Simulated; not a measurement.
# B3N6NaSr4, r2SCAN: a self-consistent calculation at fixed positions

Program: an electronic-structure code (development build), plane waves with its own PAW datasets. The cell is strained, with displaced atoms. It was generated, and needn't be a real material.

## Input

Lengths are in Å, energies in eV and positions fractional. Keys for the starting density, mixing and convergence are left out.

```yaml
crystal:
  lattice:
    - [-3.695058, 3.751989, 3.765759]
    - [3.870977, -3.813389, 4.003079]
    - [3.719252, 3.837583, -3.827159]
  atoms:
    - { symbol: B, position: [0.993565, 0.511158, 0.482784] }
    - { symbol: B, position: [0.513026, 0.00492, 0.500148] }
    - { symbol: B, position: [0.491295, 0.501913, 0.99951] }
    - { symbol: "N", position: [0.998881, 0.30796, 0.319625] }
    - { symbol: "N", position: [0.323607, 0.015468, 0.32816] }
    - { symbol: "N", position: [0.988198, 0.674195, 0.677992] }
    - { symbol: "N", position: [0.658116, 0.00928, 0.674218] }
    - { symbol: "N", position: [0.330478, 0.351813, 0.017062] }
    - { symbol: "N", position: [0.679096, 0.685199, 0.005396] }
    - { symbol: Na, position: [0.012608, 0.004537, 0.004537] }
    - { symbol: Sr, position: [0.491486, 0.505539, 0.499279] }
    - { symbol: Sr, position: [0.488595, 0.996624, 0.986675] }
    - { symbol: Sr, position: [0.99953, 0.990221, 0.489139] }
    - { symbol: Sr, position: [0.010825, 0.504306, 0.997018] }
kpoints:
  mp_grid: { grid: [4, 3, 4], shift: [0.5, 0.0, 0.0] }
magnetization:
  spin_polarized: false
scf:
  occupations: { method: fermi_dirac, width: 0.0184 }
  lower_state_search: "off"
hamiltonian:
  pseudopotentials: { kind: paw }
  xc: r2scan
basis:
  ecutwfc: 500
```

## Result

- Free energy: -18503.5491 eV per cell, -1321.6821 eV per atom (its zero depends on the PAW datasets)
- Energy extrapolated to zero smearing: -18503.5491 eV per cell
- Valence electrons: 88
- k-points at the start of the run: 24
- Spin: not polarised

Electrons near each atom are the smooth valence density's integral over a sphere (radii in Å: B 1.15, N 1.02, Na 1.40, Sr 1.40). The spheres may overlap, only waves up to 11 Å⁻¹ are summed, and the values aren't ionic charges.

| Atom | Electrons |
|---|---|
| B 1 | 3.96 |
| B 2 | 4.72 |
| B 3 | 4.40 |
| N 4 | 4.97 |
| N 5 | 5.02 |
| N 6 | 5.04 |
| N 7 | 5.27 |
| N 8 | 5.19 |
| N 9 | 5.00 |
| Na 10 | 8.48 |
| Sr 11 | 8.04 |
| Sr 12 | 8.03 |
| Sr 13 | 8.03 |
| Sr 14 | 8.03 |

Long-wave Fourier components of the smooth valence density, as its integral over the cell times exp(-iG·r), in electrons:

| h k l | d, Å | Re | Im |
|---|---|---|---|
| 0 1 0 | 5.553 | 6.71 | 0.57 |
| 0 1 -1 | 5.471 | 6.53 | 0.35 |
| 0 0 1 | 5.383 | 6.76 | -0.94 |
| 1 0 0 | 5.383 | 6.16 | -1.64 |
| 1 -1 0 | 5.346 | 7.13 | 0.01 |
| 1 0 -1 | 5.304 | 7.45 | 0.09 |
| 1 1 -1 | 3.881 | 0.58 | 0.61 |
| 1 -1 1 | 3.794 | 0.84 | -1.95 |
| 1 -1 -1 | 3.792 | -0.22 | 3.29 |
| 0 2 -1 | 3.208 | -4.63 | 0.52 |
| 1 1 0 | 3.180 | -5.75 | 0.36 |
| 1 -2 0 | 3.157 | -7.14 | -2.57 |
| 0 1 1 | 3.155 | -6.92 | 0.24 |
| 1 -2 1 | 3.143 | -5.08 | -1.69 |

This state isn't known to be the ground state.
